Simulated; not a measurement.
# Au4Li4, PBE with spin-orbit coupling: a self-consistent calculation at fixed positions

Program: an electronic-structure code (development build), plane waves with its own PAW datasets. The cell is a known structure type with other elements put in, then strained and with its atoms displaced. It was generated, and needn't be a real material.

## Input

Lengths are in Å, energies in eV and positions fractional. Keys for the starting density, mixing and convergence are left out.

```yaml
crystal:
  lattice:
    - [4.973096, 0.04216, -0.054231]
    - [0.04216, 5.05291, -0.009305]
    - [-0.054231, -0.009305, 5.017457]
  atoms:
    - { symbol: Au, position: [0.165129, 0.119425, 0.157723] }
    - { symbol: Au, position: [0.337561, 0.885656, 0.619026] }
    - { symbol: Au, position: [0.604522, 0.355754, 0.828781] }
    - { symbol: Au, position: [0.876986, 0.615037, 0.372668] }
    - { symbol: Li, position: [0.844957, 0.845221, 0.83505] }
    - { symbol: Li, position: [0.676625, 0.171566, 0.327879] }
    - { symbol: Li, position: [0.334685, 0.679444, 0.135595] }
    - { symbol: Li, position: [0.107682, 0.330071, 0.659532] }
kpoints:
  mp_grid: { grid: [4, 4, 4], shift: [0.5, 0.0, 0.0] }
magnetization:
  noncollinear: true
  spin_orbit: true
scf:
  occupations: { method: gaussian, width: 0.1536 }
hamiltonian:
  pseudopotentials: { kind: paw_fr }
  xc: pbe
basis:
  ecutwfc: 420
```

## Result

- Free energy: -53569.3812 eV per cell, -6696.1726 eV per atom (its zero depends on the PAW datasets)
- Energy extrapolated to zero smearing: -53569.3666 eV per cell
- Valence electrons: 88
- k-points at the start of the run: 32
- Spin: spinor wavefunctions, with every site's spin moment under 0.01 μB

Electrons near each atom are the smooth valence density's integral over a sphere (radii in Å: Au 1.40, Li 1.40). The spheres may overlap, only waves up to 11 Å⁻¹ are summed, and the values aren't ionic charges.

| Atom | Electrons |
|---|---|
| Au 1 | 17.86 |
| Au 2 | 17.85 |
| Au 3 | 17.80 |
| Au 4 | 17.84 |
| Li 5 | 2.91 |
| Li 6 | 3.05 |
| Li 7 | 3.08 |
| Li 8 | 3.24 |

Long-wave Fourier components of the smooth valence density, as its integral over the cell times exp(-iG·r), in electrons:

| h k l | d, Å | Re | Im |
|---|---|---|---|
| 0 1 0 | 5.052 | 2.15 | -2.46 |
| 0 0 1 | 5.016 | -6.08 | 0.27 |
| 1 0 0 | 4.972 | -0.49 | -5.83 |
| 1 1 0 | 3.574 | -0.45 | -21.1 |
| 1 0 -1 | 3.570 | -0.93 | 21.7 |
| 0 1 -1 | 3.566 | -0.69 | -17.3 |
| 0 1 1 | 3.554 | 3.02 | -20.1 |
| 1 -1 0 | 3.514 | -1.66 | -30.4 |
| 1 0 1 | 3.494 | -5.79 | -23.4 |
| 1 1 -1 | 2.936 | 16.1 | -12.7 |
| 1 -1 -1 | 2.896 | 14.3 | 14.7 |
| 1 1 1 | 2.886 | 7.45 | 20.9 |
| 1 -1 1 | 2.861 | 16.4 | -8.15 |
| 0 2 0 | 2.526 | -2.61 | 0.04 |

This state isn't known to be the ground state.
